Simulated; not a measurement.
# SnNiTh, a composed functional: a self-consistent calculation at fixed positions

Program: an electronic-structure code (development build), plane waves with its own PAW datasets. The cell is strained, with displaced atoms. It was generated, and needn't be a real material.

## Input

Lengths are in Å, energies in eV and positions fractional. Keys for the starting density, mixing and convergence are left out.

```yaml
crystal:
  lattice:
    - [0.016987, 3.244189, 3.298292]
    - [3.269018, 0.013119, 3.30216]
    - [3.277318, 3.256357, 0.004819]
  atoms:
    - { symbol: Sn, position: [0.007811, 0.983491, 0.002567] }
    - { symbol: Ni, position: [0.267432, 0.250395, 0.227284], spin: 2.0 }
    - { symbol: Th, position: [0.493638, 0.492661, 0.509117] }
kpoints:
  mp_grid: { grid: [3, 3, 3], shift: [0, 0, 0] }
magnetization:
  spin_polarized: true
scf:
  occupations: { method: fermi_dirac }
hamiltonian:
  pseudopotentials: { kind: paw }
  xc:
    exchange: pbe
    correlation: pbe
    exx: { coeff: 0.4, omega: 0.337 }
basis:
  ecutwfc: 420
```

## Result

The hybrid ran on the mesh above. Its free energy and density were then corrected to a 5×5×5 mesh, by adding the change that a PBE run showed between the two meshes.

- Free energy: -25107.2493 eV per cell, -8369.0831 eV per atom (its zero depends on the PAW datasets)
- Valence electrons: 44
- k-points at the start of the run: 14
- Spin: collinear, with every site's spin moment under 0.01 μB

Electrons near each atom are the smooth valence density's integral over a sphere (radii in Å: Sn 1.40, Ni 1.38, Th 1.40). The spheres may overlap, only waves up to 11 Å⁻¹ are summed, and the values aren't ionic charges.

| Atom | Electrons |
|---|---|
| Sn 1 | 12.42 |
| Ni 2 | 17.87 |
| Th 3 | 8.50 |

Long-wave Fourier components of the smooth valence density, as its integral over the cell times exp(-iG·r), in electrons:

| h k l | d, Å | Re | Im |
|---|---|---|---|
| 1 1 1 | 3.788 | 3.72 | 15.4 |
| 0 0 1 | 3.780 | 6.37 | -14.8 |
| 0 1 0 | 3.767 | 4.11 | -14.4 |
| 1 0 0 | 3.761 | 2.52 | -15.7 |
| 1 1 0 | 3.298 | -0.96 | 2.47 |
| 0 1 1 | 3.265 | -1.01 | -1.28 |
| 1 0 1 | 3.244 | -1.19 | -1.12 |
| 1 2 1 | 2.323 | 19.9 | 1.36 |
| 1 0 -1 | 2.317 | 19.5 | -2.97 |
| 2 1 1 | 2.313 | 19.8 | -0.86 |
| 0 1 -1 | 2.312 | 19.6 | -0.78 |
| 1 1 2 | 2.310 | 19.6 | 2.12 |
| 1 -1 0 | 2.292 | 19.5 | -2.19 |
| 2 2 1 | 1.987 | 3.27 | -9.99 |

This state isn't known to be the ground state.
